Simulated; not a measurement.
# Y2Ir4, a composed functional: a self-consistent calculation at fixed positions

Program: an electronic-structure code (development build), plane waves with its own PAW datasets. The cell is strained, with displaced atoms. It was generated, and needn't be a real material.

## Input

Lengths are in Å, energies in eV and positions fractional. Keys for the starting density, mixing and convergence are left out.

```yaml
crystal:
  lattice:
    - [0.019166, 3.646479, 3.743544]
    - [3.77964, -0.138738, 3.901447]
    - [3.689456, 3.714198, -0.048553]
  atoms:
    - { symbol: "Y", position: [0.018545, 0.038831, 0.945834] }
    - { symbol: "Y", position: [0.211722, 0.322717, 0.246069] }
    - { symbol: Ir, position: [0.673675, 0.535311, 0.640351] }
    - { symbol: Ir, position: [0.062255, 0.629719, 0.658079] }
    - { symbol: Ir, position: [0.604892, 0.60274, 0.113085] }
    - { symbol: Ir, position: [0.658083, 0.125074, 0.641391] }
kpoints:
  mp_grid: { grid: [4, 4, 4], shift: [0.0, 0.0, 0.5] }
magnetization:
  spin_polarized: false
scf:
  occupations: { method: fermi_dirac }
  lower_state_search: "off"
hamiltonian:
  pseudopotentials: { kind: paw }
  xc: { exchange: r2scan, correlation: pbe }
basis:
  ecutwfc: 500
```

## Result

- Free energy: -55506.8201 eV per cell, -9251.1367 eV per atom (its zero depends on the PAW datasets)
- Energy extrapolated to zero smearing: -55506.7594 eV per cell
- Valence electrons: 90
- k-points at the start of the run: 32
- Spin: not polarised

Electrons near each atom are the smooth valence density's integral over a sphere (radii in Å: Y 1.40, Ir 1.40). The spheres may overlap, only waves up to 11 Å⁻¹ are summed, and the values aren't ionic charges.

| Atom | Electrons |
|---|---|
| Y 1 | 9.10 |
| Y 2 | 9.15 |
| Ir 3 | 16.67 |
| Ir 4 | 16.45 |
| Ir 5 | 16.29 |
| Ir 6 | 16.41 |

Long-wave Fourier components of the smooth valence density, as its integral over the cell times exp(-iG·r), in electrons:

| h k l | d, Å | Re | Im |
|---|---|---|---|
| 0 1 0 | 4.504 | -19.4 | 2.51 |
| 0 0 1 | 4.362 | -6.58 | 17.7 |
| 1 1 1 | 4.290 | -8.44 | -10.6 |
| 1 0 0 | 4.263 | -2.28 | 17.3 |
| 1 1 0 | 3.841 | 4.23 | -1.15 |
| 1 0 1 | 3.745 | -13.0 | 0.84 |
| 0 1 1 | 3.723 | 1.87 | 4.69 |
| 0 1 -1 | 2.757 | 5.96 | 0.82 |
| 1 2 1 | 2.712 | 9.59 | -1.99 |
| 1 -1 0 | 2.664 | 5.61 | -5.09 |
| 1 0 -1 | 2.637 | 9.51 | -9.21 |
| 1 1 2 | 2.617 | 8.35 | -7.35 |
| 2 1 1 | 2.612 | 7.85 | -3.99 |
| 1 2 0 | 2.363 | 11.1 | 12.6 |

This state isn't known to be the ground state.
